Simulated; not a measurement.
# FRb2Cl6, a composed functional: a self-consistent calculation at fixed positions

Program: an electronic-structure code (development build), plane waves with its own PAW datasets. The cell is a known structure type with other elements put in, at an estimated volume. It was generated, and needn't be a real material.

## Input

Lengths are in Å, energies in eV and positions fractional. Keys for the starting density, mixing and convergence are left out.

```yaml
crystal:
  lattice:
    - [0.0, 4.909555, 4.909555]
    - [4.909555, 0.0, 4.909555]
    - [4.909555, 4.909555, 0.0]
  atoms:
    - { symbol: F, position: [0.0, 0.0, 0.0] }
    - { symbol: Rb, position: [0.25, 0.25, 0.25] }
    - { symbol: Rb, position: [0.75, 0.75, 0.75] }
    - { symbol: Cl, position: [0.755, 0.245, 0.245] }
    - { symbol: Cl, position: [0.245, 0.755, 0.245] }
    - { symbol: Cl, position: [0.245, 0.755, 0.755] }
    - { symbol: Cl, position: [0.755, 0.245, 0.755] }
    - { symbol: Cl, position: [0.245, 0.245, 0.755] }
    - { symbol: Cl, position: [0.755, 0.755, 0.245] }
kpoints:
  mp_grid: { grid: [3, 3, 3], shift: [0.0, 0.0, 0.0] }
magnetization:
  spin_polarized: false
scf:
  occupations: { method: fermi_dirac }
  lower_state_search: "off"
hamiltonian:
  pseudopotentials: { kind: paw }
  xc: { exchange: r2scan, correlation: pbesol }
total_charge: -1
basis:
  ecutwfc: 500
```

## Result

- Free energy: -13900.8693 eV per cell, -1544.5410 eV per atom (its zero depends on the PAW datasets)
- Energy extrapolated to zero smearing: -13900.7341 eV per cell
- Valence electrons: 68
- k-points at the start of the run: 4
- Spin: not polarised

Electrons near each atom are the smooth valence density's integral over a sphere (radii in Å: F 0.96, Rb 1.40, Cl 1.28). The spheres may overlap, only waves up to 11 Å⁻¹ are summed, and the values aren't ionic charges.

| Atom | Electrons |
|---|---|
| F 1 | 6.49 |
| Rb 2 | 7.48 |
| Rb 3 | 7.48 |
| Cl 4 | 6.08 |
| Cl 5 | 6.08 |
| Cl 6 | 6.08 |
| Cl 7 | 6.08 |
| Cl 8 | 6.08 |
| Cl 9 | 6.08 |

Long-wave Fourier components of the smooth valence density, as its integral over the cell times exp(-iG·r), in electrons:

| h k l | d, Å | Re | Im |
|---|---|---|---|
| 0 0 1 | 5.669 | 7.56 | 0.00 |
| 0 1 0 | 5.669 | 7.56 | 0.00 |
| 1 0 0 | 5.669 | 7.56 | 0.00 |
| 1 1 1 | 5.669 | 7.56 | 0.00 |
| 0 1 1 | 4.910 | 4.41 | 0.00 |
| 1 0 1 | 4.910 | 4.41 | 0.00 |
| 1 1 0 | 4.910 | 4.41 | 0.00 |
| 0 1 -1 | 3.472 | 7.06 | 0.00 |
| 1 0 -1 | 3.472 | 7.06 | 0.00 |
| 1 1 2 | 3.472 | 7.06 | 0.00 |
| 1 -1 0 | 3.472 | 7.06 | 0.00 |
| 1 2 1 | 3.472 | 7.06 | 0.00 |
| 2 1 1 | 3.472 | 7.06 | 0.00 |
| 0 1 2 | 2.961 | 5.09 | 0.00 |

This state isn't known to be the ground state.
